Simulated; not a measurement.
# Fe6Ga6Sc, a composed functional: a self-consistent calculation at fixed positions

Program: an electronic-structure code (development build), plane waves with its own PAW datasets. The cell matches entry 1524060 of the Crystallography Open Database, at 0.975 times its volume per atom.

## Input

Lengths are in Å, energies in eV and positions fractional. Keys for the starting density, mixing and convergence are left out.

```yaml
crystal:
  lattice:
    - [0.0, 0.0, 4.966066]
    - [4.179368, -4.269588, 2.483033]
    - [4.179368, 4.269588, -2.483033]
  atoms:
    - { symbol: Fe, position: [0.5, 0.757, 0.757] }
    - { symbol: Fe, position: [0.5, 0.243, 0.243] }
    - { symbol: Ga, position: [0.335, 0.165, 0.835] }
    - { symbol: Ga, position: [0.665, 0.835, 0.165] }
    - { symbol: Ga, position: [0.0, 0.336, 0.336] }
    - { symbol: Ga, position: [0.0, 0.664, 0.664] }
    - { symbol: Sc, position: [0.0, 0.0, 0.0] }
    - { symbol: Ga, position: [0.345, 0.655, 0.345] }
    - { symbol: Ga, position: [0.655, 0.345, 0.655] }
    - { symbol: Fe, position: [0.5, 0.0, 0.5] }
    - { symbol: Fe, position: [0.0, 0.0, 0.5] }
    - { symbol: Fe, position: [0.5, 0.5, 0.0] }
    - { symbol: Fe, position: [0.0, 0.5, 0.0] }
kpoints:
  mp_grid: { grid: [4, 3, 3], shift: [0.5, 0.5, 0.5] }
magnetization:
  spin_polarized: false
scf:
  occupations: { method: fermi_dirac }
  lower_state_search: "off"
hamiltonian:
  pseudopotentials: { kind: paw }
  xc: { exchange: r2scan, correlation: pbe }
basis:
  ecutwfc: 500
```

## Result

- Free energy: -51788.7583 eV per cell, -3983.7506 eV per atom (its zero depends on the PAW datasets)
- Energy extrapolated to zero smearing: -51788.3818 eV per cell
- Valence electrons: 185
- k-points at the start of the run: 12
- Spin: not polarised

Electrons near each atom are the smooth valence density's integral over a sphere (radii in Å: Fe 1.40, Ga 1.40, Sc 1.40). The spheres may overlap, only waves up to 11 Å⁻¹ are summed, and the values aren't ionic charges.

| Atom | Electrons |
|---|---|
| Fe 1 | 16.17 |
| Fe 2 | 16.17 |
| Ga 3 | 12.41 |
| Ga 4 | 12.41 |
| Ga 5 | 12.26 |
| Ga 6 | 12.26 |
| Sc 7 | 9.41 |
| Ga 8 | 12.33 |
| Ga 9 | 12.33 |
| Fe 10 | 16.11 |
| Fe 11 | 16.11 |
| Fe 12 | 16.11 |
| Fe 13 | 16.11 |

Long-wave Fourier components of the smooth valence density, as its integral over the cell times exp(-iG·r), in electrons:

| h k l | d, Å | Re | Im |
|---|---|---|---|
| 0 0 1 | 5.973 | -2.66 | 0.00 |
| 0 1 0 | 5.973 | -2.66 | 0.00 |
| 1 0 0 | 4.293 | -20.4 | 0.00 |
| 1 1 -1 | 4.293 | -20.4 | 0.00 |
| 0 1 -1 | 4.270 | -15.6 | 0.00 |
| 1 0 -1 | 4.269 | -4.12 | 0.00 |
| 1 1 0 | 4.269 | -4.12 | 0.00 |
| 0 1 1 | 4.179 | -39.8 | 0.00 |
| 1 0 1 | 3.019 | -2.05 | 0.00 |
| 1 1 -2 | 3.019 | -2.05 | 0.00 |
| 1 2 -1 | 3.019 | -2.05 | 0.00 |
| 1 -1 0 | 3.019 | -2.05 | 0.00 |
| 1 0 -2 | 2.995 | 1.04 | 0.00 |
| 1 1 1 | 2.995 | 1.04 | 0.00 |

This state isn't known to be the ground state.
